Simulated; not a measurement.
# Tb2In4B4, PBE: a self-consistent calculation at fixed positions

Program: an electronic-structure code (development build), plane waves with its own PAW datasets. The cell is a known structure type with other elements put in, at an estimated volume. It was generated, and needn't be a real material.

## Input

Lengths are in Å, energies in eV and positions fractional. Keys for the starting density, mixing and convergence are left out.

```yaml
crystal:
  lattice:
    - [4.04213221, 4.04213221, 0.0]
    - [-4.04213221, 4.04213221, 0.0]
    - [2.0210656, 2.0210656, -5.40224504]
  atoms:
    - { symbol: Tb, position: [0.0, 0.0, 0.0], spin: 6.0 }
    - { symbol: Tb, position: [0.5, 0.5, 0.0], spin: -6.0 }
    - { symbol: In, position: [0.0, 0.75, 0.5] }
    - { symbol: In, position: [0.5, 0.25, 0.5] }
    - { symbol: In, position: [0.0, 0.25, 0.5] }
    - { symbol: In, position: [0.5, 0.75, 0.5] }
    - { symbol: B, position: [0.375, 0.0, 0.25] }
    - { symbol: B, position: [0.875, 0.5, 0.25] }
    - { symbol: B, position: [0.125, 0.5, 0.75] }
    - { symbol: B, position: [0.625, 0.0, 0.75] }
kpoints:
  mp_grid: { grid: [4, 3, 4], shift: [0.0, 0.5, 0.0] }
magnetization:
  spin_polarized: true
scf:
  occupations: { method: fermi_dirac, width: 0.1146 }
hamiltonian:
  pseudopotentials: { kind: paw }
  xc: pbe
basis:
  ecutwfc: 420
```

## Result

- Free energy: -42897.1863 eV per cell, -4289.7186 eV per atom (its zero depends on the PAW datasets)
- Energy extrapolated to zero smearing: -42896.9066 eV per cell
- Valence electrons: 102
- k-points at the start of the run: 26 (the crystal's symmetry wasn't imposed)
- Spin: collinear
- Total spin moment of the cell: about 0.0 μB

Electrons near each atom are the smooth valence density's integral over a sphere (radii in Å: Tb 1.40, In 1.40, B 1.15). The spheres may overlap, only waves up to 11 Å⁻¹ are summed, and the values aren't ionic charges. The spin moments are the program's own, from other spheres that don't overlap.

| Atom | Electrons | Spin moment, μB |
|---|---|---|
| Tb 1 | 16.69 | 5.71 |
| Tb 2 | 16.69 | -5.71 |
| In 3 | 11.79 | 0.00 |
| In 4 | 11.79 | 0.00 |
| In 5 | 11.79 | 0.00 |
| In 6 | 11.79 | 0.00 |
| B 7 | 2.51 | -0.01 |
| B 8 | 2.51 | 0.01 |
| B 9 | 2.51 | 0.01 |
| B 10 | 2.51 | -0.01 |

Long-wave Fourier components of the smooth valence density, as its integral over the cell times exp(-iG·r), in electrons:

| h k l | d, Å | Re | Im |
|---|---|---|---|
| 0 0 1 | 5.402 | -11.2 | 0.00 |
| 1 1 0 | 3.786 | 21.5 | 0.00 |
| 1 -1 0 | 3.786 | 21.5 | 0.00 |
| 1 1 1 | 3.786 | 21.5 | 0.00 |
| 1 -1 1 | 3.786 | 21.5 | 0.00 |
| 0 2 0 | 2.858 | -1.84 | 0.00 |
| 2 0 1 | 2.858 | -1.82 | 0.00 |
| 0 0 2 | 2.701 | 43.9 | 0.00 |
| 1 1 -1 | 2.689 | 24.3 | 0.00 |
| 1 -1 -1 | 2.689 | 24.3 | 0.00 |
| 1 1 2 | 2.689 | 24.3 | 0.00 |
| 1 -1 2 | 2.689 | 24.3 | 0.00 |
| 2 0 0 | 2.526 | 45.4 | 0.00 |
| 0 2 1 | 2.526 | 45.4 | 0.00 |

This state isn't known to be the ground state. An open f shell has many self-consistent states, and a run often ends in a higher one.
